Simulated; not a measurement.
# Te6RbKHf2Ag2, PBE: a self-consistent calculation at fixed positions

Program: an electronic-structure code (development build), plane waves with its own PAW datasets. The cell is a crystal's, with a point defect. It was generated, and needn't be a real material.

## Input

Lengths are in Å, energies in eV and positions fractional. Keys for the starting density, mixing and convergence are left out.

```yaml
crystal:
  lattice:
    - [8.798243, -0.0074, 0.078608]
    - [-0.003468, 4.158154, -0.018283]
    - [-3.804085, -0.040585, 9.813132]
  atoms:
    - { symbol: Te, position: [0.093857, 0.742138, 0.872015] }
    - { symbol: Te, position: [0.908498, 0.272158, 0.13761] }
    - { symbol: Rb, position: [0.722983, 0.237571, 0.702009] }
    - { symbol: K, position: [0.293639, 0.705516, 0.29771] }
    - { symbol: Te, position: [0.445272, 0.214648, 0.122037] }
    - { symbol: Te, position: [0.563399, 0.783121, 0.875161] }
    - { symbol: Hf, position: [0.687014, 0.720194, 0.178182] }
    - { symbol: Hf, position: [0.273398, 0.275111, 0.815025] }
    - { symbol: Te, position: [0.723531, 0.730321, 0.45373] }
    - { symbol: Te, position: [0.272209, 0.257304, 0.550385] }
    - { symbol: Ag, position: [0.077732, 0.712912, 0.613693] }
    - { symbol: Ag, position: [0.961632, 0.238162, 0.415803] }
kpoints:
  mp_grid: { grid: [3, 4, 2], shift: [0.0, 0.0, 0.0] }
magnetization:
  spin_polarized: false
scf:
  occupations: { method: fermi_dirac }
  lower_state_search: "off"
hamiltonian:
  pseudopotentials: { kind: paw }
  xc: pbe
basis:
  ecutwfc: 420
```

## Result

- Free energy: -93316.5532 eV per cell, -7776.3794 eV per atom (its zero depends on the PAW datasets)
- Energy extrapolated to zero smearing: -93316.5399 eV per cell
- Valence electrons: 204
- k-points at the start of the run: 14
- Spin: not polarised

Electrons near each atom are the smooth valence density's integral over a sphere (radii in Å: Te 1.40, Rb 1.40, K 1.40, Hf 1.40, Ag 1.40). The spheres may overlap, only waves up to 11 Å⁻¹ are summed, and the values aren't ionic charges.

| Atom | Electrons |
|---|---|
| Te 1 | 14.26 |
| Te 2 | 14.16 |
| Rb 3 | 7.51 |
| K 4 | 7.86 |
| Te 5 | 14.25 |
| Te 6 | 14.17 |
| Hf 7 | 23.81 |
| Hf 8 | 23.86 |
| Te 9 | 14.20 |
| Te 10 | 14.26 |
| Ag 11 | 18.16 |
| Ag 12 | 18.10 |

Long-wave Fourier components of the smooth valence density, as its integral over the cell times exp(-iG·r), in electrons:

| h k l | d, Å | Re | Im |
|---|---|---|---|
| 0 0 1 | 9.846 | -0.61 | 2.98 |
| 1 0 0 | 8.232 | 9.27 | -5.17 |
| 1 0 -1 | 7.819 | -78.0 | -4.19 |
| 1 0 1 | 5.441 | 17.0 | 9.13 |
| 1 0 -2 | 5.091 | -4.55 | -0.73 |
| 0 0 2 | 4.923 | -10.2 | -3.23 |
| 2 0 -1 | 4.389 | -12.0 | 6.27 |
| 0 1 0 | 4.158 | -9.96 | -0.06 |
| 2 0 0 | 4.116 | -18.7 | -14.4 |
| 2 0 -2 | 3.909 | 15.2 | 3.99 |
| 0 1 -1 | 3.843 | -1.00 | 2.20 |
| 0 1 1 | 3.818 | 7.03 | 3.50 |
| 1 -1 0 | 3.719 | 28.2 | 9.13 |
| 1 1 0 | 3.704 | -39.2 | -4.77 |

This state isn't known to be the ground state.
